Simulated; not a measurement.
# VGa15N16, r2SCAN +U: a self-consistent calculation at fixed positions

Program: an electronic-structure code (development build), plane waves with its own PAW datasets. The cell is a crystal's, with a point defect. It was generated, and needn't be a real material.

## Input

Lengths are in Å, energies in eV and positions fractional. Keys for the starting density, mixing and convergence are left out.

```yaml
crystal:
  lattice:
    - [6.32964569, 0.0, 0.0]
    - [-3.16482284, 5.48163396, 0.0]
    - [0.0, 0.0, 10.22237778]
  atoms:
    - { symbol: V, position: [0.166666667, 0.833333333, 0.0], spin: 3.0 }
    - { symbol: Ga, position: [0.166666667, 0.833333333, 0.5] }
    - { symbol: Ga, position: [0.166666667, 0.333333333, 0.0] }
    - { symbol: Ga, position: [0.166666667, 0.333333333, 0.5] }
    - { symbol: Ga, position: [0.666666667, 0.833333333, 0.0] }
    - { symbol: Ga, position: [0.666666667, 0.833333333, 0.5] }
    - { symbol: Ga, position: [0.666666667, 0.333333333, 0.0] }
    - { symbol: Ga, position: [0.666666667, 0.333333333, 0.5] }
    - { symbol: Ga, position: [0.333333333, 0.666666667, 0.25] }
    - { symbol: Ga, position: [0.333333333, 0.666666667, 0.75] }
    - { symbol: Ga, position: [0.333333333, 0.166666667, 0.25] }
    - { symbol: Ga, position: [0.333333333, 0.166666667, 0.75] }
    - { symbol: Ga, position: [0.833333333, 0.666666667, 0.25] }
    - { symbol: Ga, position: [0.833333333, 0.666666667, 0.75] }
    - { symbol: Ga, position: [0.833333333, 0.166666667, 0.25] }
    - { symbol: Ga, position: [0.833333333, 0.166666667, 0.75] }
    - { symbol: "N", position: [0.166666667, 0.833333333, 0.1895] }
    - { symbol: "N", position: [0.166666667, 0.833333333, 0.6895] }
    - { symbol: "N", position: [0.166666667, 0.333333333, 0.1895] }
    - { symbol: "N", position: [0.166666667, 0.333333333, 0.6895] }
    - { symbol: "N", position: [0.666666667, 0.833333333, 0.1895] }
    - { symbol: "N", position: [0.666666667, 0.833333333, 0.6895] }
    - { symbol: "N", position: [0.666666667, 0.333333333, 0.1895] }
    - { symbol: "N", position: [0.666666667, 0.333333333, 0.6895] }
    - { symbol: "N", position: [0.333333333, 0.666666667, 0.4395] }
    - { symbol: "N", position: [0.333333333, 0.666666667, 0.9395] }
    - { symbol: "N", position: [0.333333333, 0.166666667, 0.4395] }
    - { symbol: "N", position: [0.333333333, 0.166666667, 0.9395] }
    - { symbol: "N", position: [0.833333333, 0.666666667, 0.4395] }
    - { symbol: "N", position: [0.833333333, 0.666666667, 0.9395] }
    - { symbol: "N", position: [0.833333333, 0.166666667, 0.4395] }
    - { symbol: "N", position: [0.833333333, 0.166666667, 0.9395] }
kpoints:
  mp_grid: { grid: [4, 4, 2], shift: [0.0, 0.0, 0.5] }
magnetization:
  spin_polarized: true
scf:
  occupations: { method: fermi_dirac, width: 0.0994 }
hamiltonian:
  pseudopotentials: { kind: paw }
  xc: r2scan
  hubbard:
    projectors: all-electron-ortho-atomic
    sites: [{ species: V, l: d, u_eff: 3.97 }]
basis:
  ecutwfc: 500
total_charge: -1
```

## Result

- Free energy: -65932.7267 eV per cell, -2060.3977 eV per atom (its zero depends on the PAW datasets)
- Energy extrapolated to zero smearing: -65932.6894 eV per cell
- Valence electrons: 289
- k-points at the start of the run: 16 (the crystal's symmetry wasn't imposed)
- Spin: collinear

Electrons near each atom are the smooth valence density's integral over a sphere (radii in Å: V 1.40, Ga 1.40, N 1.02). The spheres may overlap, only waves up to 11 Å⁻¹ are summed, and the values aren't ionic charges. The spin moments are the program's own, from other spheres that don't overlap.

| Atom | Electrons | Spin moment, μB |
|---|---|---|
| V 1 | 13.24 | 1.80 |
| Ga 2 | 13.14 | 0.00 |
| Ga 3 | 13.12 | 0.01 |
| Ga 4 | 13.13 | 0.00 |
| Ga 5 | 13.12 | 0.01 |
| Ga 6 | 13.13 | 0.00 |
| Ga 7 | 13.12 | 0.01 |
| Ga 8 | 13.13 | 0.00 |
| Ga 9 | 13.11 | 0.00 |
| Ga 10 | 13.11 | 0.00 |
| Ga 11 | 13.12 | 0.00 |
| Ga 12 | 13.11 | 0.00 |
| Ga 13 | 13.12 | 0.00 |
| Ga 14 | 13.11 | 0.00 |
| Ga 15 | 13.13 | 0.00 |
| Ga 16 | 13.12 | 0.00 |
| N 17 | 5.13 | -0.01 |
| N 18 | 5.10 | 0.00 |
| N 19 | 5.10 | 0.00 |
| N 20 | 5.10 | 0.00 |
| N 21 | 5.10 | 0.00 |
| N 22 | 5.10 | 0.00 |
| N 23 | 5.10 | 0.00 |
| N 24 | 5.10 | 0.00 |
| N 25 | 5.10 | 0.00 |
| N 26 | 5.13 | -0.01 |
| N 27 | 5.10 | 0.00 |
| N 28 | 5.13 | -0.03 |
| N 29 | 5.10 | 0.00 |
| N 30 | 5.13 | -0.03 |
| N 31 | 5.10 | 0.00 |
| N 32 | 5.10 | 0.00 |

Eigenvalues of the Hubbard occupation matrices (spin up; spin down):

- V 1 3d: 0.18 0.19 0.68 0.97 0.98; 0.05 0.05 0.14 0.15 0.15

Long-wave Fourier components of the smooth valence density, as its integral over the cell times exp(-iG·r), in electrons:

| h k l | d, Å | Re | Im |
|---|---|---|---|
| 0 0 1 | 10.222 | 0.03 | 0.00 |
| 1 0 0 | 5.482 | -0.15 | 0.13 |
| 1 -1 0 | 5.482 | 0.10 | 0.14 |
| 0 1 0 | 5.482 | -0.15 | -0.13 |
| 0 0 2 | 5.111 | -0.18 | 0.05 |
| 1 0 1 | 4.831 | -0.22 | 0.16 |
| 1 0 -1 | 4.831 | -0.15 | 0.24 |
| 1 -1 1 | 4.831 | 0.09 | 0.27 |
| 1 -1 -1 | 4.831 | 0.17 | 0.17 |
| 0 1 1 | 4.831 | -0.15 | -0.24 |
| 0 1 -1 | 4.831 | -0.22 | -0.16 |
| 1 0 2 | 3.738 | -0.28 | 0.33 |
| 1 0 -2 | 3.738 | -0.26 | 0.42 |
| 1 -1 2 | 3.738 | 0.21 | 0.47 |

This state isn't known to be the ground state.
